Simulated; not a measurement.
# HoFe2As2, PBE: a self-consistent calculation at fixed positions

Program: an electronic-structure code (development build), plane waves with its own PAW datasets. The cell is a known structure type with other elements put in, then strained and with its atoms displaced. It was generated, and needn't be a real material.

## Input

Lengths are in Å, energies in eV and positions fractional. Keys for the starting density, mixing and convergence are left out.

```yaml
crystal:
  lattice:
    - [-0.021066, 3.84983, 0.034256]
    - [3.84129, -0.021066, 0.01694]
    - [1.883425, 1.860416, -6.08071]
  atoms:
    - { symbol: Ho, position: [0.985484, 0.007002, 0.007142] }
    - { symbol: Fe, position: [0.265567, 0.764806, 0.514511] }
    - { symbol: Fe, position: [0.746303, 0.256527, 0.518732] }
    - { symbol: As, position: [0.34161, 0.325306, 0.279733] }
    - { symbol: As, position: [0.692581, 0.685917, 0.678446] }
kpoints:
  mp_grid: { grid: [5, 5, 3], shift: [0.0, 0.0, 0.0] }
magnetization:
  spin_polarized: false
scf:
  occupations: { method: fermi_dirac }
  lower_state_search: "off"
hamiltonian:
  pseudopotentials: { kind: paw }
  xc: pbe
basis:
  ecutwfc: 420
```

## Result

- Free energy: -29992.1742 eV per cell, -5998.4348 eV per atom (its zero depends on the PAW datasets)
- Energy extrapolated to zero smearing: -29991.7806 eV per cell
- Valence electrons: 83
- k-points at the start of the run: 38
- Spin: not polarised

Electrons near each atom are the smooth valence density's integral over a sphere (radii in Å: Ho 1.40, Fe 1.40, As 1.40). The spheres may overlap, only waves up to 11 Å⁻¹ are summed, and the values aren't ionic charges.

| Atom | Electrons |
|---|---|
| Ho 1 | 18.87 |
| Fe 2 | 16.36 |
| Fe 3 | 16.33 |
| As 4 | 14.37 |
| As 5 | 14.96 |

Long-wave Fourier components of the smooth valence density, as its integral over the cell times exp(-iG·r), in electrons:

| h k l | d, Å | Re | Im |
|---|---|---|---|
| 0 0 1 | 6.105 | -19.1 | 1.13 |
| 1 0 0 | 3.690 | 3.57 | 2.56 |
| 0 1 0 | 3.673 | 6.38 | -0.39 |
| 0 1 1 | 3.655 | -1.48 | -2.89 |
| 1 0 1 | 3.652 | 0.49 | 0.16 |
| 0 0 2 | 3.053 | 20.5 | -10.4 |
| 1 0 -1 | 2.822 | 33.0 | -2.65 |
| 0 1 -1 | 2.806 | 30.9 | -3.22 |
| 0 1 2 | 2.781 | 29.1 | 2.08 |
| 1 0 2 | 2.772 | 28.9 | 2.85 |
| 1 -1 0 | 2.734 | 9.79 | -0.30 |
| 1 1 1 | 2.704 | 9.25 | 4.32 |
| 1 -1 -1 | 2.501 | 27.0 | 5.87 |
| 1 1 0 | 2.490 | 21.2 | -0.02 |

This state isn't known to be the ground state.
